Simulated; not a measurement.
# O3PbTi, HSE06: a self-consistent calculation at fixed positions

Program: an electronic-structure code (development build), plane waves with its own PAW datasets. The cell is strained, with displaced atoms. It was generated, and needn't be a real material.

## Input

Lengths are in Å, energies in eV and positions fractional. Keys for the starting density, mixing and convergence are left out.

```yaml
crystal:
  lattice:
    - [3.99665237, 0.029566, -0.00339068]
    - [0.029566, 4.05539168, 0.00156735]
    - [-0.00359122, 0.00166006, 4.23438511]
  atoms:
    - { symbol: O, position: [0.50122543, 0.00075053, 0.60289194] }
    - { symbol: O, position: [0.00531327, 0.50788213, 0.60914792] }
    - { symbol: O, position: [0.49639804, 0.49978291, 0.13883912] }
    - { symbol: Pb, position: [0.00516601, 0.00233117, 0.99084354] }
    - { symbol: Ti, position: [0.49109798, 0.50677823, 0.53094717] }
kpoints:
  mp_grid: { grid: [3, 3, 3], shift: [0, 0, 0] }
magnetization:
  spin_polarized: false
scf:
  occupations: { method: fermi_dirac }
hamiltonian:
  pseudopotentials: { kind: paw }
  xc: hse06
basis:
  ecutwfc: 420
```

## Result

The hybrid ran on the mesh above. Its free energy and density were then corrected to a 5×5×4 mesh, by adding the change that a PBE run showed between the two meshes.

- Free energy: -16114.6109 eV per cell, -3222.9222 eV per atom (its zero depends on the PAW datasets)
- Valence electrons: 44
- k-points at the start of the run: 14
- Spin: not polarised

Electrons near each atom are the smooth valence density's integral over a sphere (radii in Å: O 0.95, Pb 1.40, Ti 1.40). The spheres may overlap, only waves up to 11 Å⁻¹ are summed, and the values aren't ionic charges.

| Atom | Electrons |
|---|---|
| O 1 | 5.69 |
| O 2 | 5.71 |
| O 3 | 5.79 |
| Pb 4 | 11.74 |
| Ti 5 | 12.04 |

Long-wave Fourier components of the smooth valence density, as the integral over the cell of the density times exp(-iG·r), in electrons:

| h k l | d, Å | Re | Im |
|---|---|---|---|
| 0 0 1 | 4.234 | -3.90 | 4.70 |
| 0 1 0 | 4.055 | -4.30 | 0.46 |
| 1 0 0 | 3.996 | -4.31 | -1.04 |
| 0 1 1 | 2.930 | 10.9 | 1.80 |
| 0 1 -1 | 2.928 | 11.3 | -2.91 |
| 1 0 -1 | 2.909 | 11.2 | -2.44 |
| 1 0 1 | 2.904 | 11.4 | 2.79 |
| 1 1 0 | 2.868 | 9.52 | 0.29 |
| 1 -1 0 | 2.826 | 9.35 | 0.60 |
| 1 1 -1 | 2.375 | 8.40 | 5.56 |
| 1 1 1 | 2.374 | 8.07 | -6.69 |
| 1 -1 -1 | 2.352 | 8.19 | 5.51 |
| 1 -1 1 | 2.349 | 8.13 | -6.63 |
| 0 0 2 | 2.117 | 10.3 | -11.0 |

This state isn't known to be the ground state.
